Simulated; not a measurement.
# Tl4I4Ag, r2SCAN: a self-consistent calculation at fixed positions

Program: an electronic-structure code (development build), plane waves with its own PAW datasets. The cell is a crystal's, with a point defect. It was generated, and needn't be a real material.

## Input

Lengths are in Å, energies in eV and positions fractional. Keys for the starting density, mixing and convergence are left out.

```yaml
crystal:
  lattice:
    - [9.587072, 0.112601, 0.076562]
    - [2.317183, -6.599849, -0.03479]
    - [-0.043894, -0.043746, -5.467507]
  atoms:
    - { symbol: Tl, position: [0.202512, 0.213288, 0.761952] }
    - { symbol: Tl, position: [0.683132, 0.229728, 0.730068] }
    - { symbol: Tl, position: [0.300813, 0.79114, 0.241237] }
    - { symbol: Tl, position: [0.797978, 0.794246, 0.253926] }
    - { symbol: I, position: [0.071006, 0.741958, 0.75025] }
    - { symbol: I, position: [0.564898, 0.735237, 0.762116] }
    - { symbol: I, position: [0.428712, 0.262924, 0.24152] }
    - { symbol: I, position: [0.940958, 0.265299, 0.255312] }
    - { symbol: Ag, position: [0.858688, 0.543421, 0.643626] }
kpoints:
  mp_grid: { grid: [2, 3, 4], shift: [0.0, 0.0, 0.0] }
magnetization:
  spin_polarized: false
scf:
  occupations: { method: fermi_dirac }
  lower_state_search: "off"
hamiltonian:
  pseudopotentials: { kind: paw }
  xc: r2scan
basis:
  ecutwfc: 500
```

## Result

- Free energy: -83554.4136 eV per cell, -9283.8237 eV per atom (its zero depends on the PAW datasets)
- Energy extrapolated to zero smearing: -83554.3622 eV per cell
- Valence electrons: 139
- k-points at the start of the run: 14
- Spin: not polarised

Electrons near each atom are the smooth valence density's integral over a sphere (radii in Å: Tl 1.40, I 1.40, Ag 1.40). The spheres may overlap, only waves up to 11 Å⁻¹ are summed, and the values aren't ionic charges.

| Atom | Electrons |
|---|---|
| Tl 1 | 11.14 |
| Tl 2 | 11.14 |
| Tl 3 | 11.13 |
| Tl 4 | 11.19 |
| I 5 | 15.08 |
| I 6 | 15.09 |
| I 7 | 15.07 |
| I 8 | 15.08 |
| Ag 9 | 18.07 |

Long-wave Fourier components of the smooth valence density, as its integral over the cell times exp(-iG·r), in electrons:

| h k l | d, Å | Re | Im |
|---|---|---|---|
| 1 0 0 | 9.082 | 10.0 | 11.8 |
| 0 1 0 | 6.626 | -11.6 | 4.21 |
| 1 1 0 | 6.421 | -14.3 | -10.5 |
| 0 0 1 | 5.466 | -9.08 | 12.9 |
| 1 0 -1 | 4.726 | 1.86 | -16.6 |
| 1 -1 0 | 4.686 | -5.11 | -15.9 |
| 1 0 1 | 4.642 | -17.2 | -3.82 |
| 2 0 0 | 4.541 | 2.64 | 13.3 |
| 2 1 0 | 4.473 | 5.67 | -16.6 |
| 0 1 1 | 4.250 | -9.82 | -13.8 |
| 0 1 -1 | 4.184 | 27.9 | 11.5 |
| 1 1 1 | 4.164 | 12.8 | -3.47 |
| 1 1 -1 | 4.160 | -0.64 | 12.0 |
| 1 -1 -1 | 3.596 | -7.30 | 13.0 |

This state isn't known to be the ground state.
